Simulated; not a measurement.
# Ir4Cm2, PBE: a self-consistent calculation at fixed positions

Program: an electronic-structure code (development build), plane waves with its own PAW datasets. The cell is strained, with displaced atoms. It was generated, and needn't be a real material.

## Input

Lengths are in Å, energies in eV and positions fractional. Keys for the starting density, mixing and convergence are left out.

```yaml
crystal:
  lattice:
    - [-0.127058, 3.798855, 3.728495]
    - [3.81668, -0.018401, 3.619838]
    - [3.914786, 3.788304, -0.116507]
  atoms:
    - { symbol: Ir, position: [0.693672, 0.576133, 0.654091], spin: 1.0 }
    - { symbol: Ir, position: [0.164169, 0.619101, 0.606137], spin: -1.0 }
    - { symbol: Ir, position: [0.630065, 0.622516, 0.127981], spin: 1.0 }
    - { symbol: Ir, position: [0.661102, 0.129848, 0.600941], spin: -1.0 }
    - { symbol: Cm, position: [0.002803, 0.943441, 0.984843], spin: 7.0 }
    - { symbol: Cm, position: [0.291045, 0.211589, 0.232406], spin: -7.0 }
kpoints:
  mp_grid: { grid: [4, 4, 4], shift: [0.0, 0.5, 0.0] }
magnetization:
  spin_polarized: true
scf:
  occupations: { method: fermi_dirac }
hamiltonian:
  pseudopotentials: { kind: paw }
  xc: pbe
basis:
  ecutwfc: 420
```

## Result

- Free energy: -80133.2463 eV per cell, -13355.5410 eV per atom (its zero depends on the PAW datasets)
- Energy extrapolated to zero smearing: -80133.1768 eV per cell
- Valence electrons: 104
- k-points at the start of the run: 32
- Spin: collinear
- Total spin moment of the cell: about 0.0 μB

Electrons near each atom are the smooth valence density's integral over a sphere (radii in Å: Ir 1.40, Cm 1.40). The spheres may overlap, only waves up to 11 Å⁻¹ are summed, and the values aren't ionic charges. The spin moments are the program's own, from other spheres that don't overlap.

| Atom | Electrons | Spin moment, μB |
|---|---|---|
| Ir 1 | 16.16 | -0.01 |
| Ir 2 | 16.12 | 0.01 |
| Ir 3 | 16.16 | 0.01 |
| Ir 4 | 16.12 | 0.02 |
| Cm 5 | 15.57 | 6.46 |
| Cm 6 | 15.49 | -6.55 |

Long-wave Fourier components of the smooth valence density, as its integral over the cell times exp(-iG·r), in electrons:

| h k l | d, Å | Re | Im |
|---|---|---|---|
| 1 0 0 | 4.502 | -4.07 | 9.02 |
| 0 0 1 | 4.487 | -4.83 | 5.61 |
| 0 1 0 | 4.336 | -6.33 | 6.43 |
| 1 1 1 | 4.309 | -7.64 | -1.13 |
| 0 1 1 | 3.924 | 1.54 | 1.26 |
| 1 0 1 | 3.803 | -5.64 | 4.81 |
| 1 1 0 | 3.728 | 3.20 | 3.50 |
| 1 0 -1 | 2.786 | 16.5 | -6.39 |
| 1 -1 0 | 2.741 | 13.7 | -9.49 |
| 1 1 2 | 2.720 | 16.7 | 11.5 |
| 0 1 -1 | 2.665 | 15.3 | 7.94 |
| 2 1 1 | 2.659 | 18.0 | 7.40 |
| 1 2 1 | 2.627 | 13.4 | 9.07 |
| 1 -1 -1 | 2.393 | 22.7 | 12.3 |

This state isn't known to be the ground state. An open f shell has many self-consistent states, and a run often ends in a higher one.
